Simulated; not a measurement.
# B12Au6, a composed functional: a self-consistent calculation at fixed positions

Program: an electronic-structure code (development build), plane waves with its own PAW datasets. The cell is a slab in vacuum. It was generated, and needn't be a real material.

## Input

Lengths are in Å, energies in eV and positions fractional. Keys for the starting density, mixing and convergence are left out.

```yaml
crystal:
  lattice:
    - [3.23009, 0.0, 0.0]
    - [-1.614234, 2.795795, 0.0]
    - [0.0, 0.0, 37.00907095]
  atoms:
    - { symbol: B, position: [0.303466, 0.633168, 0.27324737] }
    - { symbol: B, position: [0.311304, 0.672451, 0.37720233] }
    - { symbol: B, position: [0.291762, 0.636837, 0.46967183] }
    - { symbol: B, position: [0.328393, 0.7013, 0.56799728] }
    - { symbol: B, position: [0.340632, 0.65889, 0.66875586] }
    - { symbol: B, position: [0.334155, 0.667153, 0.76035621] }
    - { symbol: B, position: [0.670408, 0.35945, 0.27636718] }
    - { symbol: B, position: [0.607309, 0.257752, 0.37294456] }
    - { symbol: B, position: [0.662869, 0.373129, 0.47285436] }
    - { symbol: B, position: [0.650246, 0.318775, 0.5730012] }
    - { symbol: B, position: [0.649992, 0.327049, 0.66901083] }
    - { symbol: B, position: [0.720485, 0.40198, 0.77032658] }
    - { symbol: Au, position: [0.026198, 0.000631, 0.22967342] }
    - { symbol: Au, position: [0.975272, 0.997146, 0.33148362] }
    - { symbol: Au, position: [0.897264, 0.974204, 0.42544622] }
    - { symbol: Au, position: [0.969223, 0.954604, 0.52423599] }
    - { symbol: Au, position: [0.971007, 0.95612, 0.61385203] }
    - { symbol: Au, position: [0.956218, 0.943351, 0.72005359] }
kpoints:
  mp_grid: { grid: [6, 6, 1], shift: [0.0, 0.0, 0.0] }
magnetization:
  spin_polarized: false
scf:
  occupations: { method: fermi_dirac }
  lower_state_search: "off"
hamiltonian:
  pseudopotentials: { kind: paw }
  xc:
    exchange: { pbe: { weight: 1.0, kappa: 1.143, mu: 0.1514 } }
    correlation: lyp
efield:
  axis: 3
  dipole_correction: true
basis:
  ecutwfc: 420
```

## Result

- Free energy: -79993.0246 eV per cell, -4444.0569 eV per atom (its zero depends on the PAW datasets)
- Energy extrapolated to zero smearing: -79992.9036 eV per cell
- Valence electrons: 150
- k-points at the start of the run: 20
- Spin: not polarised

Electrons near each atom are the smooth valence density's integral over a sphere (radii in Å: B 1.15, Au 1.40). The spheres may overlap, only waves up to 11 Å⁻¹ are summed, and the values aren't ionic charges.

| Atom | Electrons |
|---|---|
| B 1 | 2.92 |
| B 2 | 3.00 |
| B 3 | 2.95 |
| B 4 | 3.03 |
| B 5 | 2.85 |
| B 6 | 2.89 |
| B 7 | 2.88 |
| B 8 | 3.05 |
| B 9 | 2.94 |
| B 10 | 3.02 |
| B 11 | 2.85 |
| B 12 | 2.69 |
| Au 13 | 17.76 |
| Au 14 | 17.90 |
| Au 15 | 17.95 |
| Au 16 | 17.89 |
| Au 17 | 17.93 |
| Au 18 | 17.93 |

Long-wave Fourier components of the smooth valence density, as its integral over the cell times exp(-iG·r), in electrons:

| h k l | d, Å | Re | Im |
|---|---|---|---|
| 0 0 1 | 37.009 | -79.0 | -7.42 |
| 0 0 2 | 18.505 | -18.9 | -3.37 |
| 0 0 3 | 12.336 | 16.2 | 5.54 |
| 0 0 4 | 9.252 | 17.2 | 4.90 |
| 0 0 5 | 7.402 | 1.46 | 3.23 |
| 0 0 6 | 6.168 | -19.0 | -14.7 |
| 0 0 7 | 5.287 | -1.09 | -5.63 |
| 0 0 8 | 4.626 | 8.43 | 21.2 |
| 0 0 9 | 4.112 | 5.90 | 14.6 |
| 0 0 10 | 3.701 | -1.26 | -55.9 |
| 0 0 11 | 3.365 | -11.5 | 42.6 |
| 0 0 12 | 3.084 | 3.41 | -5.90 |
| 0 0 13 | 2.847 | 4.91 | -1.12 |
| 1 0 0 | 2.797 | 55.8 | 12.9 |

This state isn't known to be the ground state.
